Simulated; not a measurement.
# TlZnN3O6, PBE: a self-consistent calculation at fixed positions

Program: an electronic-structure code (development build), plane waves with its own PAW datasets. The cell is a known structure type with other elements put in, at an estimated volume. It was generated, and needn't be a real material.

## Input

Lengths are in Å, energies in eV and positions fractional. Keys for the starting density, mixing and convergence are left out.

```yaml
crystal:
  lattice:
    - [5.168681, 0.0, 0.0]
    - [0.0, 5.168681, 0.0]
    - [0.0, 0.0, 5.168681]
  atoms:
    - { symbol: Tl, position: [0.0, 0.0, 0.0] }
    - { symbol: Zn, position: [0.5, 0.5, 0.5] }
    - { symbol: "N", position: [0.0, 0.5, 0.5] }
    - { symbol: "N", position: [0.5, 0.0, 0.5] }
    - { symbol: "N", position: [0.5, 0.5, 0.0] }
    - { symbol: O, position: [0.0, 0.24, 0.5] }
    - { symbol: O, position: [0.0, 0.76, 0.5] }
    - { symbol: O, position: [0.5, 0.0, 0.24] }
    - { symbol: O, position: [0.5, 0.0, 0.76] }
    - { symbol: O, position: [0.24, 0.5, 0.0] }
    - { symbol: O, position: [0.76, 0.5, 0.0] }
kpoints:
  mp_grid: { grid: [4, 4, 4], shift: [0.0, 0.0, 0.0] }
magnetization:
  spin_polarized: false
scf:
  occupations: { method: methfessel_paxton, width: 0.0145 }
  lower_state_search: "off"
hamiltonian:
  pseudopotentials: { kind: paw }
  xc: pbe
basis:
  ecutwfc: 420
```

## Result

- Free energy: -19295.7133 eV per cell, -1754.1558 eV per atom (its zero depends on the PAW datasets)
- Energy extrapolated to zero smearing: -19295.7132 eV per cell
- Valence electrons: 76
- k-points at the start of the run: 11
- Spin: not polarised

Electrons near each atom are the smooth valence density's integral over a sphere (radii in Å: Tl 1.40, Zn 1.40, N 1.02, O 0.95). The spheres may overlap, only waves up to 11 Å⁻¹ are summed, and the values aren't ionic charges.

| Atom | Electrons |
|---|---|
| Tl 1 | 11.11 |
| Zn 2 | 10.88 |
| N 3 | 5.36 |
| N 4 | 5.36 |
| N 5 | 5.36 |
| O 6 | 5.65 |
| O 7 | 5.65 |
| O 8 | 5.65 |
| O 9 | 5.65 |
| O 10 | 5.65 |
| O 11 | 5.65 |

Long-wave Fourier components of the smooth valence density, as its integral over the cell times exp(-iG·r), in electrons:

| h k l | d, Å | Re | Im |
|---|---|---|---|
| 0 0 1 | 5.169 | -3.70 | 0.00 |
| 0 1 0 | 5.169 | -3.70 | 0.00 |
| 1 0 0 | 5.169 | -3.70 | 0.00 |
| 0 1 1 | 3.655 | 4.37 | 0.00 |
| 0 1 -1 | 3.655 | 4.37 | 0.00 |
| 1 0 1 | 3.655 | 4.37 | 0.00 |
| 1 0 -1 | 3.655 | 4.37 | 0.00 |
| 1 1 0 | 3.655 | 4.37 | 0.00 |
| 1 -1 0 | 3.655 | 4.37 | 0.00 |
| 1 1 1 | 2.984 | 6.06 | 0.00 |
| 1 1 -1 | 2.984 | 6.06 | 0.00 |
| 1 -1 1 | 2.984 | 6.06 | 0.00 |
| 1 -1 -1 | 2.984 | 6.06 | 0.00 |
| 0 0 2 | 2.584 | 29.1 | 0.00 |

This state isn't known to be the ground state.
